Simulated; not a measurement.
# Ag6Te4Rb2, PBEsol: a self-consistent calculation at fixed positions

Program: an electronic-structure code (development build), plane waves with its own PAW datasets. The cell is strained, with displaced atoms. It was generated, and needn't be a real material.

## Input

Lengths are in Å, energies in eV and positions fractional. Keys for the starting density, mixing and convergence are left out.

```yaml
crystal:
  lattice:
    - [-0.000866, 4.56044, -0.002969]
    - [8.800723, -2.281866, 0.016268]
    - [3.583886, 0.004752, -8.300755]
  atoms:
    - { symbol: Ag, position: [0.696979, 0.380105, 0.549003] }
    - { symbol: Ag, position: [0.302381, 0.619075, 0.451833] }
    - { symbol: Te, position: [0.526367, 0.044531, 0.770979] }
    - { symbol: Te, position: [0.47664, 0.95682, 0.227594] }
    - { symbol: Te, position: [0.210139, 0.406967, 0.300725] }
    - { symbol: Te, position: [0.790311, 0.59755, 0.702939] }
    - { symbol: Ag, position: [0.063507, 0.123077, 0.595431] }
    - { symbol: Ag, position: [0.947391, 0.877668, 0.409477] }
    - { symbol: Rb, position: [0.138754, 0.264049, 0.955987] }
    - { symbol: Rb, position: [0.873859, 0.730059, 0.047081] }
    - { symbol: Ag, position: [0.584004, 0.174198, 0.371369] }
    - { symbol: Ag, position: [0.408, 0.827261, 0.626661] }
kpoints:
  mp_grid: { grid: [4, 3, 2], shift: [0.0, 0.5, 0.0] }
magnetization:
  spin_polarized: false
scf:
  occupations: { method: fermi_dirac }
  lower_state_search: "off"
hamiltonian:
  pseudopotentials: { kind: paw }
  xc: pbesol
basis:
  ecutwfc: 420
```

## Result

- Free energy: -79177.6367 eV per cell, -6598.1364 eV per atom (its zero depends on the PAW datasets)
- Energy extrapolated to zero smearing: -79177.6313 eV per cell
- Valence electrons: 196
- k-points at the start of the run: 14
- Spin: not polarised

Electrons near each atom are the smooth valence density's integral over a sphere (radii in Å: Ag 1.40, Te 1.40, Rb 1.40). The spheres may overlap, only waves up to 11 Å⁻¹ are summed, and the values aren't ionic charges.

| Atom | Electrons |
|---|---|
| Ag 1 | 18.03 |
| Ag 2 | 18.03 |
| Te 3 | 14.21 |
| Te 4 | 14.19 |
| Te 5 | 14.13 |
| Te 6 | 14.12 |
| Ag 7 | 18.10 |
| Ag 8 | 18.09 |
| Rb 9 | 7.45 |
| Rb 10 | 7.45 |
| Ag 11 | 18.04 |
| Ag 12 | 18.05 |

Long-wave Fourier components of the smooth valence density, as its integral over the cell times exp(-iG·r), in electrons:

| h k l | d, Å | Re | Im |
|---|---|---|---|
| 0 0 1 | 8.307 | -78.7 | 0.37 |
| 0 1 0 | 8.085 | 18.4 | -0.01 |
| 0 1 1 | 7.447 | -3.51 | 0.32 |
| 0 1 -1 | 4.906 | 6.17 | -0.60 |
| 0 1 2 | 4.483 | -5.95 | -0.35 |
| 1 -1 0 | 4.390 | -18.8 | -1.93 |
| 1 0 0 | 4.388 | -17.5 | -1.78 |
| 0 2 1 | 4.378 | 21.5 | -1.49 |
| 0 0 2 | 4.153 | 2.94 | -0.46 |
| 1 0 1 | 4.066 | -8.11 | 1.64 |
| 1 -1 -1 | 4.063 | -3.82 | -0.02 |
| 0 2 0 | 4.043 | 3.30 | -0.66 |
| 0 2 2 | 3.724 | -27.1 | 1.77 |
| 1 -1 1 | 3.722 | 19.0 | 1.24 |

This state isn't known to be the ground state.
